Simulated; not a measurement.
# F4Cd2, PBE: a self-consistent calculation at fixed positions

Program: an electronic-structure code (development build), plane waves with its own PAW datasets. The cell is a crystal's, with a point defect. It was generated, and needn't be a real material.

## Input

Lengths are in Å, energies in eV and positions fractional. Keys for the starting density, mixing and convergence are left out.

```yaml
crystal:
  lattice:
    - [-2.735423, 5.463062, 2.69083]
    - [2.680753, -0.024007, 2.684173]
    - [2.703995, 2.739441, -0.047249]
  atoms:
    - { symbol: F, position: [0.008865, 0.004615, 0.994782] }
    - { symbol: Cd, position: [0.509386, 0.537169, 0.963405] }
    - { symbol: F, position: [0.12204, 0.361504, 0.26345] }
    - { symbol: F, position: [0.612023, 0.882527, 0.208317] }
    - { symbol: Cd, position: [0.367931, 0.10237, 0.761897] }
    - { symbol: F, position: [0.878731, 0.592468, 0.762358] }
kpoints:
  mp_grid: { grid: [3, 6, 6], shift: [0.5, 0.0, 0.0] }
magnetization:
  spin_polarized: false
scf:
  occupations: { method: fermi_dirac }
  lower_state_search: "off"
hamiltonian:
  pseudopotentials: { kind: paw }
  xc: pbe
basis:
  ecutwfc: 420
```

## Result

- Free energy: -19733.1052 eV per cell, -3288.8509 eV per atom (its zero depends on the PAW datasets)
- Energy extrapolated to zero smearing: -19732.9991 eV per cell
- Valence electrons: 68
- k-points at the start of the run: 56
- Spin: not polarised

Electrons near each atom are the smooth valence density's integral over a sphere (radii in Å: F 0.96, Cd 1.40). The spheres may overlap, only waves up to 11 Å⁻¹ are summed, and the values aren't ionic charges.

| Atom | Electrons |
|---|---|
| F 1 | 6.46 |
| Cd 2 | 19.14 |
| F 3 | 6.51 |
| F 4 | 6.65 |
| Cd 5 | 19.03 |
| F 6 | 6.48 |

Long-wave Fourier components of the smooth valence density, as its integral over the cell times exp(-iG·r), in electrons:

| h k l | d, Å | Re | Im |
|---|---|---|---|
| 1 0 0 | 6.287 | -18.6 | -8.18 |
| 1 0 1 | 3.317 | -4.10 | -7.20 |
| 0 1 0 | 3.268 | -1.04 | -2.78 |
| 0 1 1 | 3.245 | -1.93 | 7.18 |
| 0 0 1 | 3.174 | 21.5 | 11.8 |
| 2 0 0 | 3.144 | 19.5 | 6.20 |
| 1 -1 0 | 3.138 | 16.2 | -5.81 |
| 1 1 1 | 3.101 | 19.5 | -9.38 |
| 2 0 1 | 2.741 | -9.95 | -0.26 |
| 1 1 0 | 2.709 | -10.5 | -7.86 |
| 1 -1 -1 | 2.706 | -10.2 | 0.77 |
| 1 0 -1 | 2.514 | -13.1 | 7.92 |
| 2 -1 0 | 2.499 | -11.1 | 1.88 |
| 2 1 1 | 2.473 | -11.1 | 3.64 |

This state isn't known to be the ground state.
